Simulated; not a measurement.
# Ba2Y2Ag2Te6, r2SCAN: a self-consistent calculation at fixed positions

Program: an electronic-structure code (development build), plane waves with its own PAW datasets. The cell matches entry 1509226 of the Crystallography Open Database, at 1.024 times its volume per atom.

## Input

Lengths are in Å, energies in eV and positions fractional. Keys for the starting density, mixing and convergence are left out.

```yaml
crystal:
  lattice:
    - [4.512623, 0.0, 0.0]
    - [2.256311, -7.486602, 0.0]
    - [0.0, 0.0, -11.425433]
  atoms:
    - { symbol: Ba, position: [0.75483, 0.49034, 0.75] }
    - { symbol: Ba, position: [0.24517, 0.50966, 0.25] }
    - { symbol: "Y", position: [0.0, 0.0, 0.0] }
    - { symbol: "Y", position: [0.0, 0.0, 0.5] }
    - { symbol: Ag, position: [0.46833, 0.06334, 0.75] }
    - { symbol: Ag, position: [0.53167, 0.93666, 0.25] }
    - { symbol: Te, position: [0.36053, 0.27894, 0.94967] }
    - { symbol: Te, position: [0.63947, 0.72106, 0.44967] }
    - { symbol: Te, position: [0.63947, 0.72106, 0.05033] }
    - { symbol: Te, position: [0.36053, 0.27894, 0.55033] }
    - { symbol: Te, position: [0.07954, 0.84092, 0.75] }
    - { symbol: Te, position: [0.92046, 0.15908, 0.25] }
kpoints:
  mp_grid: { grid: [4, 3, 2], shift: [0.0, 0.5, 0.0] }
magnetization:
  spin_polarized: false
scf:
  occupations: { method: fermi_dirac, width: 0.1429 }
  lower_state_search: "off"
hamiltonian:
  pseudopotentials: { kind: paw }
  xc: r2scan
basis:
  ecutwfc: 500
```

## Result

- Free energy: -76843.1179 eV per cell, -6403.5932 eV per atom (its zero depends on the PAW datasets)
- Energy extrapolated to zero smearing: -76843.1140 eV per cell
- Valence electrons: 176
- k-points at the start of the run: 14
- Spin: not polarised

Electrons near each atom are the smooth valence density's integral over a sphere (radii in Å: Ba 1.40, Y 1.40, Ag 1.40, Te 1.40). The spheres may overlap, only waves up to 11 Å⁻¹ are summed, and the values aren't ionic charges.

| Atom | Electrons |
|---|---|
| Ba 1 | 7.32 |
| Ba 2 | 7.32 |
| Y 3 | 8.71 |
| Y 4 | 8.71 |
| Ag 5 | 18.10 |
| Ag 6 | 18.10 |
| Te 7 | 14.22 |
| Te 8 | 14.22 |
| Te 9 | 14.22 |
| Te 10 | 14.22 |
| Te 11 | 14.27 |
| Te 12 | 14.27 |

Long-wave Fourier components of the smooth valence density, as its integral over the cell times exp(-iG·r), in electrons:

| h k l | d, Å | Re | Im |
|---|---|---|---|
| 0 1 0 | 7.487 | 40.4 | 0.00 |
| 0 1 1 | 6.262 | 7.77 | 0.00 |
| 0 1 -1 | 6.262 | -7.77 | 0.00 |
| 0 0 2 | 5.713 | -13.8 | 0.00 |
| 0 1 2 | 4.542 | -23.2 | 0.00 |
| 0 1 -2 | 4.542 | -23.2 | 0.00 |
| 1 0 0 | 4.321 | -25.4 | 0.00 |
| 1 1 0 | 4.321 | -25.4 | 0.00 |
| 1 0 1 | 4.041 | 18.1 | 0.00 |
| 1 0 -1 | 4.041 | -18.1 | 0.00 |
| 1 1 1 | 4.041 | -18.1 | 0.00 |
| 1 1 -1 | 4.041 | 18.1 | 0.00 |
| 0 2 0 | 3.743 | -8.71 | 0.00 |
| 0 2 1 | 3.557 | -5.45 | 0.00 |

This state isn't known to be the ground state.
